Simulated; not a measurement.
# Pb3Pt4, r2SCAN: a self-consistent calculation at fixed positions

Program: an electronic-structure code (development build), plane waves with its own PAW datasets. The cell is a crystal's, with a point defect. It was generated, and needn't be a real material.

## Input

Lengths are in Å, energies in eV and positions fractional. Keys for the starting density, mixing and convergence are left out.

```yaml
crystal:
  lattice:
    - [6.21521, 3.615054, -0.046124]
    - [-2.116242, 3.692139, -0.024741]
    - [-0.013728, -0.044609, 5.39252]
  atoms:
    - { symbol: Pb, position: [0.986583, 0.05197, 0.985948] }
    - { symbol: Pb, position: [0.53288, 0.540527, 0.998813] }
    - { symbol: Pb, position: [0.517791, 0.555496, 0.537907] }
    - { symbol: Pt, position: [0.143848, 0.491892, 0.262868] }
    - { symbol: Pt, position: [0.679779, 0.01827, 0.243427] }
    - { symbol: Pt, position: [0.317063, 0.132033, 0.664971] }
    - { symbol: Pt, position: [0.798147, 0.584004, 0.743746] }
kpoints:
  mp_grid: { grid: [3, 4, 4], shift: [0.5, 0.5, 0.0] }
magnetization:
  spin_polarized: false
scf:
  occupations: { method: fermi_dirac, width: 0.0401 }
  lower_state_search: "off"
hamiltonian:
  pseudopotentials: { kind: paw }
  xc: r2scan
basis:
  ecutwfc: 500
```

## Result

- Free energy: -85902.9493 eV per cell, -12271.8499 eV per atom (its zero depends on the PAW datasets)
- Energy extrapolated to zero smearing: -85902.9400 eV per cell
- Valence electrons: 114
- k-points at the start of the run: 24
- Spin: not polarised

Electrons near each atom are the smooth valence density's integral over a sphere (radii in Å: Pb 1.40, Pt 1.40). The spheres may overlap, only waves up to 11 Å⁻¹ are summed, and the values aren't ionic charges.

| Atom | Electrons |
|---|---|
| Pb 1 | 12.12 |
| Pb 2 | 12.48 |
| Pb 3 | 12.70 |
| Pt 4 | 16.79 |
| Pt 5 | 17.04 |
| Pt 6 | 17.00 |
| Pt 7 | 17.37 |

Long-wave Fourier components of the smooth valence density, as its integral over the cell times exp(-iG·r), in electrons:

| h k l | d, Å | Re | Im |
|---|---|---|---|
| 1 0 0 | 7.189 | -10.6 | 7.53 |
| 0 0 1 | 5.392 | 2.47 | 1.58 |
| 1 0 -1 | 4.340 | 12.7 | 14.2 |
| 1 0 1 | 4.287 | 10.4 | 4.15 |
| 0 1 0 | 4.255 | -12.2 | -2.93 |
| 1 1 0 | 3.672 | -9.45 | -0.97 |
| 1 -1 0 | 3.652 | 19.6 | 3.22 |
| 2 0 0 | 3.595 | -4.45 | -9.44 |
| 0 1 -1 | 3.359 | 5.96 | 5.58 |
| 0 1 1 | 3.322 | 4.21 | -3.62 |
| 1 1 -1 | 3.059 | -16.6 | 4.02 |
| 1 -1 1 | 3.029 | 42.2 | 27.7 |
| 1 -1 -1 | 3.019 | -31.7 | -13.9 |
| 1 1 1 | 3.012 | 43.2 | -4.01 |

This state isn't known to be the ground state.
